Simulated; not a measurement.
# Cu2Fe2Br4, r2SCAN: a self-consistent calculation at fixed positions

Program: an electronic-structure code (development build), plane waves with its own PAW datasets. The cell is a known structure type with other elements put in, then strained and with its atoms displaced. It was generated, and needn't be a real material.

## Input

Lengths are in Å, energies in eV and positions fractional. Keys for the starting density, mixing and convergence are left out.

```yaml
crystal:
  lattice:
    - [0.005649, 5.89239, -0.105836]
    - [5.759194, 0.005649, 0.137083]
    - [2.747347, 3.053304, -5.641498]
  atoms:
    - { symbol: Cu, position: [0.01443, 0.98627, 0.983638] }
    - { symbol: Cu, position: [0.753848, 0.252875, 0.482075] }
    - { symbol: Fe, position: [0.482068, 0.50381, 0.997776] }
    - { symbol: Fe, position: [0.25854, 0.7412, 0.490214] }
    - { symbol: Br, position: [0.379678, 0.3864, 0.747691] }
    - { symbol: Br, position: [0.610692, 0.131404, 0.250509] }
    - { symbol: Br, position: [0.86299, 0.862868, 0.7521] }
    - { symbol: Br, position: [0.109308, 0.628578, 0.259491] }
kpoints:
  mp_grid: { grid: [4, 4, 3], shift: [0.0, 0.0, 0.5] }
magnetization:
  spin_polarized: false
scf:
  occupations: { method: gaussian, width: 0.0876 }
  lower_state_search: "off"
hamiltonian:
  pseudopotentials: { kind: paw }
  xc: r2scan
basis:
  ecutwfc: 500
```

## Result

- Free energy: -33401.4601 eV per cell, -4175.1825 eV per atom (its zero depends on the PAW datasets)
- Energy extrapolated to zero smearing: -33401.4433 eV per cell
- Valence electrons: 98
- k-points at the start of the run: 26
- Spin: not polarised

Electrons near each atom are the smooth valence density's integral over a sphere (radii in Å: Cu 1.40, Fe 1.40, Br 1.40). The spheres may overlap, only waves up to 11 Å⁻¹ are summed, and the values aren't ionic charges.

| Atom | Electrons |
|---|---|
| Cu 1 | 18.29 |
| Cu 2 | 18.37 |
| Fe 3 | 15.42 |
| Fe 4 | 15.37 |
| Br 5 | 6.24 |
| Br 6 | 6.19 |
| Br 7 | 6.19 |
| Br 8 | 6.25 |

Long-wave Fourier components of the smooth valence density, as its integral over the cell times exp(-iG·r), in electrons:

| h k l | d, Å | Re | Im |
|---|---|---|---|
| 0 0 1 | 5.649 | -0.30 | -0.84 |
| 1 0 1 | 5.302 | 4.12 | -4.68 |
| 0 1 0 | 5.229 | 1.33 | -0.80 |
| 1 0 0 | 5.146 | 2.39 | 0.39 |
| 0 1 1 | 5.032 | 2.48 | 5.88 |
| 1 1 1 | 4.122 | -0.02 | 0.98 |
| 1 -1 0 | 4.109 | -0.24 | -0.48 |
| 1 -1 1 | 3.421 | 54.2 | 15.7 |
| 1 1 0 | 3.344 | 54.1 | 13.8 |
| 1 1 2 | 3.317 | 54.0 | -4.57 |
| 1 -1 -1 | 3.233 | 54.1 | -19.2 |
| 1 0 2 | 3.227 | 1.35 | 3.06 |
| 0 1 -1 | 3.223 | 5.59 | 3.51 |
| 1 0 -1 | 3.122 | 2.32 | -6.67 |

This state isn't known to be the ground state.
